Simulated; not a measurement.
# Rh2O4, HSE06: a self-consistent calculation at fixed positions

Program: an electronic-structure code (development build), plane waves with its own PAW datasets. The cell is a known structure type with other elements put in, at an estimated volume. It was generated, and needn't be a real material.

## Input

Lengths are in Å, energies in eV and positions fractional. Keys for the starting density, mixing and convergence are left out.

```yaml
crystal:
  lattice:
    - [4.527807, 0.0, 0.0]
    - [0.0, 4.47553, 0.0]
    - [0.0, 0.0, 3.12188]
  atoms:
    - { symbol: Rh, position: [0.0, 0.0, 0.0], spin: 1.0 }
    - { symbol: Rh, position: [0.5, 0.5, 0.5], spin: 1.0 }
    - { symbol: O, position: [0.3101, 0.3005, 0.0], spin: 0.0 }
    - { symbol: O, position: [0.6899, 0.6995, 0.0], spin: 0.0 }
    - { symbol: O, position: [0.8101, 0.1995, 0.5], spin: 0.0 }
    - { symbol: O, position: [0.1899, 0.8005, 0.5], spin: 0.0 }
kpoints:
  mp_grid: { grid: [4, 4, 6], shift: [0, 0, 0] }
magnetization:
  spin_polarized: true
scf:
  occupations: { method: cold, width: 0.0167 }
hamiltonian:
  pseudopotentials: { kind: paw }
  xc: hse06
basis:
  ecutwfc: 420
```

## Result

- Free energy: -15072.8644 eV per cell, -2512.1441 eV per atom (its zero depends on the PAW datasets)
- Energy extrapolated to zero smearing: -15072.8644 eV per cell
- Valence electrons: 58
- k-points at the start of the run: 36
- Spin: collinear
- Total spin moment of the cell: about 2.0 μB

Electrons near each atom are the smooth valence density's integral over a sphere (radii in Å: Rh 1.40, O 0.95). The spheres may overlap, only waves up to 11 Å⁻¹ are summed, and the values aren't ionic charges. The spin moments are the program's own, from other spheres that don't overlap.

| Atom | Electrons | Spin moment, μB |
|---|---|---|
| Rh 1 | 16.86 | 0.46 |
| Rh 2 | 16.86 | 0.46 |
| O 3 | 5.72 | 0.21 |
| O 4 | 5.72 | 0.21 |
| O 5 | 5.72 | 0.21 |
| O 6 | 5.72 | 0.21 |

Long-wave Fourier components of the smooth valence density, as the integral over the cell of the density times exp(-iG·r), in electrons:

| h k l | d, Å | Re | Im |
|---|---|---|---|
| 1 1 0 | 3.183 | 23.9 | 0.00 |
| 1 -1 0 | 3.183 | 23.9 | 0.00 |
| 1 0 1 | 2.570 | 12.4 | 0.00 |
| 1 0 -1 | 2.570 | 12.4 | 0.00 |
| 0 1 1 | 2.561 | 13.2 | 0.00 |
| 0 1 -1 | 2.561 | 13.2 | 0.00 |
| 2 0 0 | 2.264 | 5.72 | 0.00 |
| 0 2 0 | 2.238 | 4.56 | 0.00 |
| 1 1 1 | 2.229 | -12.1 | 0.00 |
| 1 1 -1 | 2.229 | -12.1 | 0.00 |
| 1 -1 1 | 2.229 | 12.1 | 0.00 |
| 1 -1 -1 | 2.229 | 12.1 | 0.00 |
| 2 1 0 | 2.020 | 7.92 | 0.00 |
| 2 -1 0 | 2.020 | -7.92 | 0.00 |

This state isn't known to be the ground state.
